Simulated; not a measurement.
# TbO2, PBE: a self-consistent calculation at fixed positions

Program: an electronic-structure code (development build), plane waves with its own PAW datasets. The cell matches entry 4124781 of the Crystallography Open Database, at 1.010 times its volume per atom.

## Input

Lengths are in Å, energies in eV and positions fractional. Keys for the starting density, mixing and convergence are left out.

```yaml
crystal:
  lattice:
    - [0.0, 2.615195, 2.615195]
    - [2.615195, 0.0, 2.615195]
    - [2.615195, 2.615195, 0.0]
  atoms:
    - { symbol: Tb, position: [0.0, 0.0, 0.0] }
    - { symbol: O, position: [0.25, 0.25, 0.25] }
    - { symbol: O, position: [0.75, 0.75, 0.75] }
kpoints:
  mp_grid: { grid: [6, 6, 6], shift: [0.0, 0.0, 0.0] }
magnetization:
  spin_polarized: false
scf:
  occupations: { method: fermi_dirac }
  lower_state_search: "off"
hamiltonian:
  pseudopotentials: { kind: paw }
  xc: pbe
basis:
  ecutwfc: 420
```

## Result

- Free energy: -11076.9149 eV per cell, -3692.3050 eV per atom (its zero depends on the PAW datasets)
- Energy extrapolated to zero smearing: -11076.6556 eV per cell
- Valence electrons: 31
- k-points at the start of the run: 16
- Spin: not polarised

Electrons near each atom are the smooth valence density's integral over a sphere (radii in Å: Tb 1.40, O 0.95). The spheres may overlap, only waves up to 11 Å⁻¹ are summed, and the values aren't ionic charges.

| Atom | Electrons |
|---|---|
| Tb 1 | 17.14 |
| O 2 | 5.66 |
| O 3 | 5.66 |

Long-wave Fourier components of the smooth valence density, as its integral over the cell times exp(-iG·r), in electrons:

| h k l | d, Å | Re | Im |
|---|---|---|---|
| 0 1 0 | 3.020 | 11.7 | 0.00 |
| 1 0 0 | 3.020 | 11.7 | 0.00 |
| 1 1 1 | 3.020 | 11.7 | 0.00 |
| 0 0 1 | 3.020 | 11.7 | 0.00 |
| 0 1 1 | 2.615 | 2.16 | 0.00 |
| 1 0 1 | 2.615 | 2.16 | 0.00 |
| 1 1 0 | 2.615 | 2.16 | 0.00 |
| 1 -1 0 | 1.849 | 12.1 | 0.00 |
| 1 2 1 | 1.849 | 12.1 | 0.00 |
| 2 1 1 | 1.849 | 12.1 | 0.00 |
| 0 1 -1 | 1.849 | 12.1 | 0.00 |
| 1 0 -1 | 1.849 | 12.1 | 0.00 |
| 1 1 2 | 1.849 | 12.1 | 0.00 |
| 0 2 1 | 1.577 | 5.08 | 0.00 |

This state isn't known to be the ground state.
